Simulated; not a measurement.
# In2Bi2, PBE: a self-consistent calculation at fixed positions

Program: an electronic-structure code (development build), plane waves with its own PAW datasets. The cell is a crystal's, with a point defect. It was generated, and needn't be a real material.

## Input

Lengths are in Å, energies in eV and positions fractional. Keys for the starting density, mixing and convergence are left out.

```yaml
crystal:
  lattice:
    - [5.02714, -0.00195, 0.069967]
    - [-0.00195, 5.011705, -0.046448]
    - [0.068283, -0.04533, 4.894171]
  atoms:
    - { symbol: In, position: [0.033953, 0.069737, 0.041785] }
    - { symbol: Bi, position: [0.48342, 0.472054, 0.000342] }
    - { symbol: In, position: [0.020881, 0.481735, 0.353074] }
    - { symbol: Bi, position: [0.469949, 0.029388, 0.587892] }
kpoints:
  mp_grid: { grid: [4, 4, 4], shift: [0.0, 0.5, 0.5] }
magnetization:
  spin_polarized: false
scf:
  occupations: { method: fermi_dirac }
  lower_state_search: "off"
hamiltonian:
  pseudopotentials: { kind: paw }
  xc: pbe
basis:
  ecutwfc: 420
```

## Result

- Free energy: -35987.3540 eV per cell, -8996.8385 eV per atom (its zero depends on the PAW datasets)
- Energy extrapolated to zero smearing: -35987.3242 eV per cell
- Valence electrons: 56
- k-points at the start of the run: 32
- Spin: not polarised

Electrons near each atom are the smooth valence density's integral over a sphere (radii in Å: In 1.40, Bi 1.40). The spheres may overlap, only waves up to 11 Å⁻¹ are summed, and the values aren't ionic charges.

| Atom | Electrons |
|---|---|
| In 1 | 11.49 |
| Bi 2 | 12.86 |
| In 3 | 11.51 |
| Bi 4 | 12.79 |

Long-wave Fourier components of the smooth valence density, as its integral over the cell times exp(-iG·r), in electrons:

| h k l | d, Å | Re | Im |
|---|---|---|---|
| 1 0 0 | 5.026 | -2.43 | -6.92 |
| 0 1 0 | 5.011 | -0.93 | -9.71 |
| 0 0 1 | 4.892 | 5.39 | -4.87 |
| 1 0 1 | 3.555 | 1.02 | -14.3 |
| 1 -1 0 | 3.549 | 0.67 | -0.03 |
| 1 1 0 | 3.548 | -2.14 | -2.55 |
| 0 1 -1 | 3.533 | -3.28 | -12.6 |
| 0 1 1 | 3.469 | -4.94 | 6.35 |
| 1 0 -1 | 3.458 | 1.89 | 12.9 |
| 1 -1 1 | 2.919 | 28.2 | 2.42 |
| 1 1 1 | 2.881 | 22.5 | -1.89 |
| 1 1 -1 | 2.863 | 24.4 | -2.54 |
| 1 -1 -1 | 2.829 | 20.8 | 2.18 |
| 2 0 0 | 2.513 | 23.9 | -0.65 |

This state isn't known to be the ground state.
